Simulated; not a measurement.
# AsICa2La2Au2Ge2, r2SCAN: a self-consistent calculation at fixed positions

Program: an electronic-structure code (development build), plane waves with its own PAW datasets. The cell is a stack of two films. It was generated, and needn't be a real material.

## Input

Lengths are in Å, energies in eV and positions fractional. Keys for the starting density, mixing and convergence are left out.

```yaml
crystal:
  lattice:
    - [10.393264, 0.056031, -0.072598]
    - [-0.023932, -4.472692, 0.139218]
    - [-0.042928, -0.192752, 6.214962]
  atoms:
    - { symbol: As, position: [0.233363, 0.502809, 0.209744] }
    - { symbol: I, position: [0.739591, 0.487426, 0.231509] }
    - { symbol: Ca, position: [0.456913, 0.48512, 0.15884] }
    - { symbol: Ca, position: [0.003708, 0.47384, 0.256235] }
    - { symbol: La, position: [0.399436, 0.972082, 0.5518] }
    - { symbol: La, position: [0.899458, 0.976748, 0.559995] }
    - { symbol: Au, position: [0.640757, 0.478487, 0.70375] }
    - { symbol: Au, position: [0.144463, 0.976002, 0.888447] }
    - { symbol: Ge, position: [0.180879, 0.499299, 0.702989] }
    - { symbol: Ge, position: [0.661215, 0.959403, 0.884206] }
kpoints:
  mp_grid: { grid: [2, 4, 3], shift: [0.5, 0.0, 0.5] }
magnetization:
  spin_polarized: false
scf:
  occupations: { method: methfessel_paxton, width: 0.151 }
  lower_state_search: "off"
hamiltonian:
  pseudopotentials: { kind: paw }
  xc: r2scan
basis:
  ecutwfc: 500
```

## Result

- Free energy: -63499.1023 eV per cell, -6349.9102 eV per atom (its zero depends on the PAW datasets)
- Energy extrapolated to zero smearing: -63499.1023 eV per cell
- Valence electrons: 140
- k-points at the start of the run: 12
- Spin: not polarised

Electrons near each atom are the smooth valence density's integral over a sphere (radii in Å: As 1.40, I 1.40, Ca 1.40, La 1.40, Au 1.40, Ge 1.40). The spheres may overlap, only waves up to 11 Å⁻¹ are summed, and the values aren't ionic charges.

| Atom | Electrons |
|---|---|
| As 1 | 14.30 |
| I 2 | 15.21 |
| Ca 3 | 8.68 |
| Ca 4 | 8.76 |
| La 5 | 8.10 |
| La 6 | 8.19 |
| Au 7 | 17.93 |
| Au 8 | 17.87 |
| Ge 9 | 12.84 |
| Ge 10 | 12.93 |

Long-wave Fourier components of the smooth valence density, as its integral over the cell times exp(-iG·r), in electrons:

| h k l | d, Å | Re | Im |
|---|---|---|---|
| 1 0 0 | 10.392 | -0.97 | -2.06 |
| 0 0 1 | 6.205 | 7.62 | 10.1 |
| 1 0 -1 | 5.360 | 1.09 | -0.53 |
| 1 0 1 | 5.297 | -0.92 | -9.47 |
| 2 0 0 | 5.196 | -27.9 | -38.3 |
| 0 1 0 | 4.466 | -27.6 | 2.50 |
| 1 -1 0 | 4.118 | 5.01 | -1.92 |
| 1 1 0 | 4.088 | 8.79 | -0.95 |
| 2 0 -1 | 4.010 | -40.2 | -18.9 |
| 2 0 1 | 3.958 | 24.0 | -22.8 |
| 0 1 1 | 3.736 | 3.74 | 33.2 |
| 1 -1 -1 | 3.535 | 1.58 | -6.29 |
| 0 1 -1 | 3.523 | 12.2 | -27.6 |
| 1 1 1 | 3.498 | 4.53 | 8.13 |

This state isn't known to be the ground state.
